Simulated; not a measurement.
# Fe4Na4O8, PBE: a self-consistent calculation at fixed positions

Program: an electronic-structure code (development build), plane waves with its own PAW datasets. The cell is disordered. It was generated, and needn't be a real material.

## Input

Lengths are in Å, energies in eV and positions fractional. Keys for the starting density, mixing and convergence are left out.

```yaml
crystal:
  lattice:
    - [5.689552, 0.209878, -0.140389]
    - [0.152534, 6.819227, 1.052845]
    - [-0.254944, 1.328596, 5.919366]
  atoms:
    - { symbol: Fe, position: [0.431224, 0.281523, 0.330458] }
    - { symbol: Fe, position: [0.195276, 0.997107, 0.244927] }
    - { symbol: Fe, position: [0.821771, 0.719788, 0.566376] }
    - { symbol: Fe, position: [0.035664, 0.610479, 0.251387] }
    - { symbol: Na, position: [0.147088, 0.419162, 0.899961] }
    - { symbol: Na, position: [0.729307, 0.133213, 0.963924] }
    - { symbol: Na, position: [0.529265, 0.707313, 0.177028] }
    - { symbol: Na, position: [0.915443, 0.195167, 0.482416] }
    - { symbol: O, position: [0.37139, 0.194444, 0.706195] }
    - { symbol: O, position: [0.407219, 0.973351, 0.607902] }
    - { symbol: O, position: [0.130647, 0.082981, 0.863976] }
    - { symbol: O, position: [0.736075, 0.483464, 0.962793] }
    - { symbol: O, position: [0.57367, 0.976713, 0.344312] }
    - { symbol: O, position: [0.244731, 0.70992, 0.559794] }
    - { symbol: O, position: [0.519244, 0.548634, 0.719988] }
    - { symbol: O, position: [0.326399, 0.468615, 0.535545] }
kpoints:
  mp_grid: { grid: [3, 3, 3], shift: [0.5, 0.0, 0.5] }
magnetization:
  spin_polarized: false
scf:
  occupations: { method: fermi_dirac }
  lower_state_search: "off"
hamiltonian:
  pseudopotentials: { kind: paw }
  xc: pbe
basis:
  ecutwfc: 420
```

## Result

- Free energy: -28378.3272 eV per cell, -1773.6455 eV per atom (its zero depends on the PAW datasets)
- Energy extrapolated to zero smearing: -28377.8590 eV per cell
- Valence electrons: 148
- k-points at the start of the run: 14
- Spin: not polarised

Electrons near each atom are the smooth valence density's integral over a sphere (radii in Å: Fe 1.40, Na 1.40, O 0.95). The spheres may overlap, only waves up to 11 Å⁻¹ are summed, and the values aren't ionic charges.

| Atom | Electrons |
|---|---|
| Fe 1 | 15.37 |
| Fe 2 | 15.32 |
| Fe 3 | 15.14 |
| Fe 4 | 15.14 |
| Na 5 | 8.46 |
| Na 6 | 8.35 |
| Na 7 | 8.35 |
| Na 8 | 8.34 |
| O 9 | 5.40 |
| O 10 | 5.34 |
| O 11 | 5.43 |
| O 12 | 5.40 |
| O 13 | 5.48 |
| O 14 | 5.41 |
| O 15 | 5.39 |
| O 16 | 5.46 |

Long-wave Fourier components of the smooth valence density, as its integral over the cell times exp(-iG·r), in electrons:

| h k l | d, Å | Re | Im |
|---|---|---|---|
| 0 1 0 | 6.407 | -3.27 | -1.10 |
| 1 0 0 | 5.667 | -2.85 | -15.5 |
| 0 0 1 | 5.636 | -21.1 | -18.8 |
| 0 1 1 | 5.311 | 2.86 | -17.4 |
| 1 1 0 | 4.428 | -15.2 | 5.15 |
| 1 0 -1 | 4.174 | 15.7 | 5.42 |
| 1 -1 0 | 4.083 | 6.90 | -15.6 |
| 1 -1 -1 | 3.897 | 6.48 | -2.27 |
| 1 1 1 | 3.854 | 13.4 | -10.8 |
| 1 0 1 | 3.838 | -4.83 | 2.62 |
| 0 1 -1 | 3.622 | -6.61 | -3.18 |
| 0 2 1 | 3.369 | 18.6 | 1.41 |
| 0 2 0 | 3.204 | -0.34 | -25.8 |
| 1 1 -1 | 3.200 | 3.99 | -13.1 |

This state isn't known to be the ground state.
